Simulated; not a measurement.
# Zn2SrSb2, r2SCAN: a self-consistent calculation at fixed positions

Program: an electronic-structure code (development build), plane waves with its own PAW datasets. The cell is disordered. It was generated, and needn't be a real material.

## Input

Lengths are in Å, energies in eV and positions fractional. Keys for the starting density, mixing and convergence are left out.

```yaml
crystal:
  lattice:
    - [4.993384, -1.212057, 0.590554]
    - [-0.355848, 5.269731, 0.15821]
    - [0.194974, 0.457801, 5.945505]
  atoms:
    - { symbol: Zn, position: [0.052718, 0.059374, 0.715425] }
    - { symbol: Zn, position: [0.503769, 0.931594, 0.814426] }
    - { symbol: Sr, position: [0.949153, 0.459032, 0.079178] }
    - { symbol: Sb, position: [0.300053, 0.036232, 0.261261] }
    - { symbol: Sb, position: [0.575729, 0.489506, 0.583764] }
kpoints:
  mp_grid: { grid: [4, 4, 3], shift: [0.0, 0.0, 0.5] }
magnetization:
  spin_polarized: false
scf:
  occupations: { method: gaussian, width: 0.0164 }
  lower_state_search: "off"
hamiltonian:
  pseudopotentials: { kind: paw }
  xc: r2scan
basis:
  ecutwfc: 500
```

## Result

- Free energy: -23205.4275 eV per cell, -4641.0855 eV per atom (its zero depends on the PAW datasets)
- Energy extrapolated to zero smearing: -23205.4272 eV per cell
- Valence electrons: 64
- k-points at the start of the run: 26
- Spin: not polarised

Electrons near each atom are the smooth valence density's integral over a sphere (radii in Å: Zn 1.40, Sr 1.40, Sb 1.40). The spheres may overlap, only waves up to 11 Å⁻¹ are summed, and the values aren't ionic charges.

| Atom | Electrons |
|---|---|
| Zn 1 | 11.04 |
| Zn 2 | 11.05 |
| Sr 3 | 7.98 |
| Sb 4 | 13.04 |
| Sb 5 | 12.94 |

Long-wave Fourier components of the smooth valence density, as its integral over the cell times exp(-iG·r), in electrons:

| h k l | d, Å | Re | Im |
|---|---|---|---|
| 0 0 1 | 5.851 | -3.27 | 10.3 |
| 0 1 0 | 4.992 | 12.0 | -4.79 |
| 1 0 0 | 4.873 | -8.28 | -6.83 |
| 1 -1 0 | 4.206 | 3.28 | -12.6 |
| 0 1 1 | 4.114 | 1.96 | 5.25 |
| 1 0 1 | 4.094 | -1.20 | -5.39 |
| 0 1 -1 | 3.545 | 7.68 | -1.96 |
| 1 0 -1 | 3.471 | 15.0 | 2.62 |
| 1 -1 1 | 3.444 | -28.5 | 15.2 |
| 1 -1 -1 | 3.387 | -5.45 | -2.62 |
| 1 1 0 | 3.043 | -1.56 | -22.6 |
| 1 1 1 | 2.945 | -12.9 | 10.7 |
| 0 0 2 | 2.926 | -15.2 | -7.48 |
| 1 0 2 | 2.716 | 3.84 | 6.07 |

This state isn't known to be the ground state.
